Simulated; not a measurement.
# FeF5OH2, r2SCAN: a self-consistent calculation at fixed positions

Program: an electronic-structure code (development build), plane waves with its own PAW datasets. The system is an isolated atom, molecule or cluster in a periodic box.

## Input

Lengths are in Å, energies in eV and positions fractional. Keys for the starting density, mixing and convergence are left out.

```yaml
crystal:
  lattice:
    - [12.157615, 0.0, 0.0]
    - [0.0, 12.157615, 0.0]
    - [0.0, 0.0, 12.157615]
  atoms:
    - { symbol: Fe, position: [0.5, 0.5, 0.5] }
    - { symbol: F, position: [0.651886199, 0.5, 0.5] }
    - { symbol: F, position: [0.5, 0.651886199, 0.5] }
    - { symbol: F, position: [0.348113801, 0.5, 0.5] }
    - { symbol: F, position: [0.5, 0.348113801, 0.5] }
    - { symbol: F, position: [0.5, 0.5, 0.651886199] }
    - { symbol: O, position: [0.5, 0.5, 0.336666224] }
    - { symbol: H, position: [0.5, 0.563828307, 0.288794994] }
    - { symbol: H, position: [0.5, 0.436171693, 0.288794994] }
kpoints:
  mp_grid: { grid: [1, 1, 1], shift: [0.0, 0.0, 0.0] }
magnetization:
  spin_polarized: false
scf:
  occupations: { method: fermi_dirac }
  lower_state_search: "off"
hamiltonian:
  pseudopotentials: { kind: paw }
  xc: r2scan
basis:
  ecutwfc: 500
```

## Result

- Free energy: -9129.3206 eV per cell, -1014.3690 eV per atom (its zero depends on the PAW datasets)
- Energy extrapolated to zero smearing: -9129.1218 eV per cell
- Valence electrons: 59
- k-points at the start of the run: 1
- Spin: not polarised

Electrons near each atom are the smooth valence density's integral over a sphere (radii in Å: Fe 1.40, F 0.96, O 0.95, H 0.66). The spheres may overlap, only waves up to 11 Å⁻¹ are summed, and the values aren't ionic charges.

| Atom | Electrons |
|---|---|
| Fe 1 | 16.83 |
| F 2 | 6.59 |
| F 3 | 6.60 |
| F 4 | 6.59 |
| F 5 | 6.60 |
| F 6 | 6.58 |
| O 7 | 6.03 |
| H 8 | 1.02 |
| H 9 | 1.02 |

Long-wave Fourier components of the smooth valence density, as its integral over the cell times exp(-iG·r), in electrons:

| h k l | d, Å | Re | Im |
|---|---|---|---|
| 0 0 1 | 12.158 | -50.9 | -0.83 |
| 0 1 0 | 12.158 | -51.7 | 0.00 |
| 1 0 0 | 12.158 | -51.8 | 0.00 |
| 0 1 1 | 8.597 | 44.0 | 0.71 |
| 0 1 -1 | 8.597 | 44.0 | -0.71 |
| 1 0 1 | 8.597 | 44.0 | 0.78 |
| 1 0 -1 | 8.597 | 44.0 | -0.78 |
| 1 1 0 | 8.597 | 44.8 | 0.00 |
| 1 -1 0 | 8.597 | 44.8 | 0.00 |
| 1 1 1 | 7.019 | -37.3 | -0.66 |
| 1 1 -1 | 7.019 | -37.3 | 0.66 |
| 1 -1 1 | 7.019 | -37.3 | -0.66 |
| 1 -1 -1 | 7.019 | -37.3 | 0.66 |
| 0 0 2 | 6.079 | 34.8 | -0.49 |

This state isn't known to be the ground state.
